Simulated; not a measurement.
# C2SH6, PBE: a self-consistent calculation at fixed positions

Program: an electronic-structure code (development build), plane waves with its own PAW datasets. The system is an isolated atom, molecule or cluster in a periodic box.

## Input

Lengths are in Å, energies in eV and positions fractional. Keys for the starting density, mixing and convergence are left out.

```yaml
crystal:
  lattice:
    - [14.209508, 0.0, 0.0]
    - [0.0, 14.143881, 0.0]
    - [0.0, 0.0, 15.243261]
  atoms:
    - { symbol: C, position: [0.532778299, 0.526954141, 0.571312574] }
    - { symbol: C, position: [0.469795834, 0.525437634, 0.495713981] }
    - { symbol: S, position: [0.462639628, 0.401600213, 0.456681094] }
    - { symbol: H, position: [0.543726023, 0.598399787, 0.593545372] }
    - { symbol: H, position: [0.600254585, 0.498037945, 0.559115156] }
    - { symbol: H, position: [0.506230481, 0.487811456, 0.627364133] }
    - { symbol: H, position: [0.499166513, 0.569092564, 0.447106764] }
    - { symbol: H, position: [0.399745415, 0.548420272, 0.516454631] }
    - { symbol: H, position: [0.460570202, 0.432279659, 0.372635867] }
kpoints:
  mp_grid: { grid: [1, 1, 1], shift: [0.0, 0.0, 0.0] }
magnetization:
  spin_polarized: false
scf:
  occupations: { method: fermi_dirac }
  lower_state_search: "off"
hamiltonian:
  pseudopotentials: { kind: paw }
  xc: pbe
basis:
  ecutwfc: 420
```

## Result

- Free energy: -1500.1997 eV per cell, -166.6889 eV per atom (its zero depends on the PAW datasets)
- Energy extrapolated to zero smearing: -1500.1997 eV per cell
- Valence electrons: 20
- k-points at the start of the run: 1
- Spin: not polarised

Electrons near each atom are the smooth valence density's integral over a sphere (radii in Å: C 1.06, S 1.32, H 0.66). The spheres may overlap, only waves up to 11 Å⁻¹ are summed, and the values aren't ionic charges.

| Atom | Electrons |
|---|---|
| C 1 | 4.80 |
| C 2 | 4.62 |
| S 3 | 5.61 |
| H 4 | 0.90 |
| H 5 | 0.92 |
| H 6 | 0.89 |
| H 7 | 0.93 |
| H 8 | 0.88 |
| H 9 | 0.76 |

Long-wave Fourier components of the smooth valence density, as its integral over the cell times exp(-iG·r), in electrons:

| h k l | d, Å | Re | Im |
|---|---|---|---|
| 0 0 1 | 15.243 | -18.1 | 0.71 |
| 1 0 0 | 14.210 | -18.7 | -1.23 |
| 0 1 0 | 14.144 | -17.8 | -1.41 |
| 1 0 1 | 10.394 | 15.7 | 0.59 |
| 1 0 -1 | 10.394 | 18.1 | 1.90 |
| 0 1 1 | 10.368 | 14.5 | 0.30 |
| 0 1 -1 | 10.368 | 17.7 | 2.23 |
| 1 1 0 | 10.024 | 15.8 | 2.23 |
| 1 -1 0 | 10.024 | 17.5 | -0.36 |
| 1 1 1 | 8.376 | -11.8 | -1.09 |
| 1 1 -1 | 8.376 | -16.9 | -3.16 |
| 1 -1 1 | 8.376 | -16.2 | 0.95 |
| 1 -1 -1 | 8.376 | -15.4 | -0.56 |
| 0 0 2 | 7.622 | 13.2 | -1.02 |

This state isn't known to be the ground state.
